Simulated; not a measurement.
# F6TiRb2K, r2SCAN50: a self-consistent calculation at fixed positions

Program: an electronic-structure code (development build), plane waves with its own PAW datasets. The cell matches entry 1540114 of the Crystallography Open Database, at 1.017 times its volume per atom.

## Input

Lengths are in Å, energies in eV and positions fractional. Keys for the starting density, mixing and convergence are left out.

```yaml
crystal:
  lattice:
    - [0.0, 4.479698, 4.479698]
    - [4.479698, 0.0, 4.479698]
    - [4.479698, 4.479698, 0.0]
  atoms:
    - { symbol: F, position: [0.7807, 0.2193, 0.2193] }
    - { symbol: F, position: [0.2193, 0.7807, 0.2193] }
    - { symbol: F, position: [0.2193, 0.7807, 0.7807] }
    - { symbol: F, position: [0.7807, 0.2193, 0.7807] }
    - { symbol: F, position: [0.2193, 0.2193, 0.7807] }
    - { symbol: F, position: [0.7807, 0.7807, 0.2193] }
    - { symbol: Ti, position: [0.0, 0.0, 0.0] }
    - { symbol: Rb, position: [0.25, 0.25, 0.25] }
    - { symbol: Rb, position: [0.75, 0.75, 0.75] }
    - { symbol: K, position: [0.5, 0.5, 0.5] }
kpoints:
  mp_grid: { grid: [2, 2, 2], shift: [0, 0, 0] }
magnetization:
  spin_polarized: false
scf:
  occupations: { method: fermi_dirac }
hamiltonian:
  pseudopotentials: { kind: paw }
  xc: r2scan50
basis:
  ecutwfc: 500
```

## Result

The hybrid ran on the mesh above. Its free energy and density were then corrected to a 4×4×4 mesh, by adding the change that an r2SCAN run showed between the two meshes.

- Free energy: -15466.5297 eV per cell, -1546.6530 eV per atom (its zero depends on the PAW datasets)
- Valence electrons: 81
- k-points at the start of the run: 3
- Spin: not polarised

Electrons near each atom are the smooth valence density's integral over a sphere (radii in Å: F 0.96, Ti 1.40, Rb 1.40, K 1.40). The spheres may overlap, only waves up to 11 Å⁻¹ are summed, and the values aren't ionic charges.

| Atom | Electrons |
|---|---|
| F 1 | 6.80 |
| F 2 | 6.80 |
| F 3 | 6.80 |
| F 4 | 6.80 |
| F 5 | 6.80 |
| F 6 | 6.80 |
| Ti 7 | 11.54 |
| Rb 8 | 7.44 |
| Rb 9 | 7.44 |
| K 10 | 7.91 |

Long-wave Fourier components of the smooth valence density, as its integral over the cell times exp(-iG·r), in electrons:

| h k l | d, Å | Re | Im |
|---|---|---|---|
| 0 0 1 | 5.173 | 10.0 | 0.00 |
| 0 1 0 | 5.173 | 10.0 | 0.00 |
| 1 0 0 | 5.173 | 10.0 | 0.00 |
| 1 1 1 | 5.173 | 10.0 | 0.00 |
| 0 1 1 | 4.480 | 17.4 | 0.00 |
| 1 0 1 | 4.480 | 17.4 | 0.00 |
| 1 1 0 | 4.480 | 17.4 | 0.00 |
| 0 1 -1 | 3.168 | 11.8 | 0.00 |
| 1 0 -1 | 3.168 | 11.8 | 0.00 |
| 1 1 2 | 3.168 | 11.8 | 0.00 |
| 1 2 1 | 3.168 | 11.8 | 0.00 |
| 1 -1 0 | 3.168 | 11.8 | 0.00 |
| 2 1 1 | 3.168 | 11.8 | 0.00 |
| 0 1 2 | 2.701 | 0.22 | 0.00 |

This state isn't known to be the ground state.
